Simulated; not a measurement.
# Nb4Se8Ga, r2SCAN: a self-consistent calculation at fixed positions

Program: an electronic-structure code (development build), plane waves with its own PAW datasets. The cell is a slab in vacuum. It was generated, and needn't be a real material.

## Input

Lengths are in Å, energies in eV and positions fractional. Keys for the starting density, mixing and convergence are left out.

```yaml
crystal:
  lattice:
    - [7.546614, 0.0, 0.0]
    - [3.789617, 6.508537, 0.0]
    - [0.0, 0.0, 22.49201477]
  atoms:
    - { symbol: Nb, position: [0.497472, 0.493882, 0.44632624] }
    - { symbol: Nb, position: [0.667776, 0.607197, 0.56291726] }
    - { symbol: Nb, position: [0.538054, 0.944356, 0.44898274] }
    - { symbol: Nb, position: [0.944931, 0.497883, 0.46488274] }
    - { symbol: Se, position: [0.824063, 0.837632, 0.52213835] }
    - { symbol: Se, position: [0.653489, 0.664778, 0.3779119] }
    - { symbol: Se, position: [0.829124, 0.291505, 0.52444656] }
    - { symbol: Se, position: [0.247394, 0.857272, 0.53147548] }
    - { symbol: Se, position: [0.141998, 0.173648, 0.38484292] }
    - { symbol: Se, position: [0.304827, 0.342114, 0.50762654] }
    - { symbol: Se, position: [0.198493, 0.618832, 0.38406619] }
    - { symbol: Se, position: [0.622775, 0.197133, 0.3821162] }
    - { symbol: Ga, position: [0.2774, 0.307861, 0.6220881] }
kpoints:
  mp_grid: { grid: [3, 3, 1], shift: [0.5, 0.0, 0.0] }
magnetization:
  spin_polarized: false
scf:
  occupations: { method: cold, width: 0.0225 }
  lower_state_search: "off"
hamiltonian:
  pseudopotentials: { kind: paw }
  xc: r2scan
efield:
  axis: 3
  dipole_correction: true
  amplitude: 0.252
basis:
  ecutwfc: 500
```

## Result

- Free energy: -65872.5423 eV per cell, -5067.1186 eV per atom (its zero depends on the PAW datasets)
- Energy extrapolated to zero smearing: -65872.5412 eV per cell
- Valence electrons: 193
- k-points at the start of the run: 5
- Spin: not polarised

Electrons near each atom are the smooth valence density's integral over a sphere (radii in Å: Nb 1.40, Se 1.40, Ga 1.40). The spheres may overlap, only waves up to 11 Å⁻¹ are summed, and the values aren't ionic charges.

| Atom | Electrons |
|---|---|
| Nb 1 | 11.31 |
| Nb 2 | 11.40 |
| Nb 3 | 11.10 |
| Nb 4 | 11.29 |
| Se 5 | 15.15 |
| Se 6 | 15.15 |
| Se 7 | 15.40 |
| Se 8 | 14.83 |
| Se 9 | 14.80 |
| Se 10 | 15.20 |
| Se 11 | 14.96 |
| Se 12 | 15.02 |
| Ga 13 | 11.53 |

Long-wave Fourier components of the smooth valence density, as its integral over the cell times exp(-iG·r), in electrons:

| h k l | d, Å | Re | Im |
|---|---|---|---|
| 0 0 1 | 22.492 | -168 | -31.7 |
| 0 0 2 | 11.246 | 105 | 44.5 |
| 0 0 3 | 7.497 | -36.2 | -30.8 |
| 1 1 0 | 6.536 | -16.1 | -4.44 |
| 1 0 0 | 6.522 | -14.7 | -1.50 |
| 0 1 0 | 6.508 | -25.9 | -7.60 |
| 1 1 1 | 6.276 | 12.7 | 1.44 |
| 1 1 -1 | 6.276 | 13.4 | 7.92 |
| 1 0 1 | 6.264 | 15.3 | 5.49 |
| 1 0 -1 | 6.264 | 7.16 | -7.79 |
| 0 1 1 | 6.252 | 24.0 | 7.68 |
| 0 1 -1 | 6.252 | 19.7 | 1.39 |
| 1 1 2 | 5.651 | -7.08 | -2.16 |
| 1 1 -2 | 5.651 | -4.49 | -7.63 |

This state isn't known to be the ground state.
